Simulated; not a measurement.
# Pd, r2SCAN: a self-consistent calculation at fixed positions

Program: an electronic-structure code (development build), plane waves with its own PAW datasets. The system is an isolated atom, molecule or cluster in a periodic box.

## Input

Lengths are in Å, energies in eV and positions fractional. Keys for the starting density, mixing and convergence are left out.

```yaml
crystal:
  lattice:
    - [9.48558, 0.0, 0.0]
    - [0.0, 9.48558, 0.0]
    - [0.0, 0.0, 9.48558]
  atoms:
    - { symbol: Pd, position: [0.5, 0.5, 0.5], spin: 2.0 }
kpoints:
  mp_grid: { grid: [1, 1, 1], shift: [0.0, 0.0, 0.0] }
magnetization:
  spin_polarized: true
scf:
  occupations: { method: fermi_dirac }
hamiltonian:
  pseudopotentials: { kind: paw }
  xc: r2scan
basis:
  ecutwfc: 500
```

## Result

- Free energy: -6981.6572 eV per cell, -6981.6572 eV per atom (its zero depends on the PAW datasets)
- Energy extrapolated to zero smearing: -6981.6483 eV per cell
- Valence electrons: 18
- k-points at the start of the run: 1 (the crystal's symmetry wasn't imposed)
- Spin: collinear, with every site's spin moment under 0.01 μB

Electrons near each atom are the smooth valence density's integral over a sphere (radii in Å: Pd 1.40). The spheres may overlap, only waves up to 11 Å⁻¹ are summed, and the values aren't ionic charges.

| Atom | Electrons |
|---|---|
| Pd 1 | 17.03 |

Long-wave Fourier components of the smooth valence density, as its integral over the cell times exp(-iG·r), in electrons:

| h k l | d, Å | Re | Im |
|---|---|---|---|
| 0 0 1 | 9.486 | -17.2 | 0.00 |
| 0 1 0 | 9.486 | -17.2 | 0.00 |
| 1 0 0 | 9.486 | -17.2 | 0.00 |
| 0 1 1 | 6.707 | 16.4 | 0.00 |
| 0 1 -1 | 6.707 | 16.4 | 0.00 |
| 1 0 1 | 6.707 | 16.4 | 0.00 |
| 1 0 -1 | 6.707 | 16.4 | 0.00 |
| 1 1 0 | 6.707 | 16.4 | 0.00 |
| 1 -1 0 | 6.707 | 16.4 | 0.00 |
| 1 1 1 | 5.476 | -15.7 | 0.00 |
| 1 1 -1 | 5.476 | -15.7 | 0.00 |
| 1 -1 1 | 5.476 | -15.7 | 0.00 |
| 1 -1 -1 | 5.476 | -15.7 | 0.00 |
| 0 0 2 | 4.743 | 15.1 | 0.00 |

This state isn't known to be the ground state.
